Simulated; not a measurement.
# Ga4Sc4, PBE: a self-consistent calculation at fixed positions

Program: an electronic-structure code (development build), plane waves with its own PAW datasets. The cell is a known structure type with other elements put in, at an estimated volume. It was generated, and needn't be a real material.

## Input

Lengths are in Å, energies in eV and positions fractional. Keys for the starting density, mixing and convergence are left out.

```yaml
crystal:
  lattice:
    - [1.78955, 3.099589, 0.0]
    - [-1.78955, 3.099589, 0.0]
    - [0.0, 0.0, 15.221932]
  atoms:
    - { symbol: Ga, position: [0.0, 0.0, 0.075] }
    - { symbol: Ga, position: [0.0, 0.0, 0.925] }
    - { symbol: Sc, position: [0.3333, 0.3334, 0.65] }
    - { symbol: Sc, position: [0.3334, 0.3333, 0.35] }
    - { symbol: Sc, position: [0.6667, 0.6666, 0.15] }
    - { symbol: Sc, position: [0.6666, 0.6667, 0.85] }
    - { symbol: Ga, position: [0.6667, 0.6666, 0.575] }
    - { symbol: Ga, position: [0.6666, 0.6667, 0.425] }
kpoints:
  mp_grid: { grid: [6, 6, 2], shift: [0.0, 0.0, 0.0] }
magnetization:
  spin_polarized: false
scf:
  occupations: { method: fermi_dirac }
  lower_state_search: "off"
hamiltonian:
  pseudopotentials: { kind: paw }
  xc: pbe
basis:
  ecutwfc: 420
```

## Result

- Free energy: -23667.8308 eV per cell, -2958.4788 eV per atom (its zero depends on the PAW datasets)
- Energy extrapolated to zero smearing: -23667.7074 eV per cell
- Valence electrons: 96
- k-points at the start of the run: 26
- Spin: not polarised

Electrons near each atom are the smooth valence density's integral over a sphere (radii in Å: Ga 1.40, Sc 1.40). The spheres may overlap, only waves up to 11 Å⁻¹ are summed, and the values aren't ionic charges.

| Atom | Electrons |
|---|---|
| Ga 1 | 12.52 |
| Ga 2 | 12.52 |
| Sc 3 | 9.79 |
| Sc 4 | 9.79 |
| Sc 5 | 9.82 |
| Sc 6 | 9.82 |
| Ga 7 | 12.52 |
| Ga 8 | 12.52 |

Long-wave Fourier components of the smooth valence density, as its integral over the cell times exp(-iG·r), in electrons:

| h k l | d, Å | Re | Im |
|---|---|---|---|
| 0 0 2 | 7.611 | 16.4 | 0.00 |
| 0 0 3 | 5.074 | -0.02 | 0.00 |
| 0 0 4 | 3.805 | -37.4 | 0.00 |
| 0 1 0 | 3.100 | -3.57 | 16.0 |
| 1 0 0 | 3.100 | -3.57 | 16.0 |
| 1 1 0 | 3.100 | -3.56 | -16.0 |
| 0 1 1 | 3.037 | 24.4 | -1.23 |
| 0 1 -1 | 3.037 | 24.4 | -1.23 |
| 1 0 1 | 3.037 | 24.4 | -1.23 |
| 1 0 -1 | 3.037 | 24.4 | -1.23 |
| 1 1 1 | 3.037 | 24.4 | 1.23 |
| 1 1 -1 | 3.037 | 24.4 | 1.23 |
| 0 1 2 | 2.871 | 8.87 | 8.93 |
| 0 1 -2 | 2.871 | 8.87 | 8.91 |

This state isn't known to be the ground state.
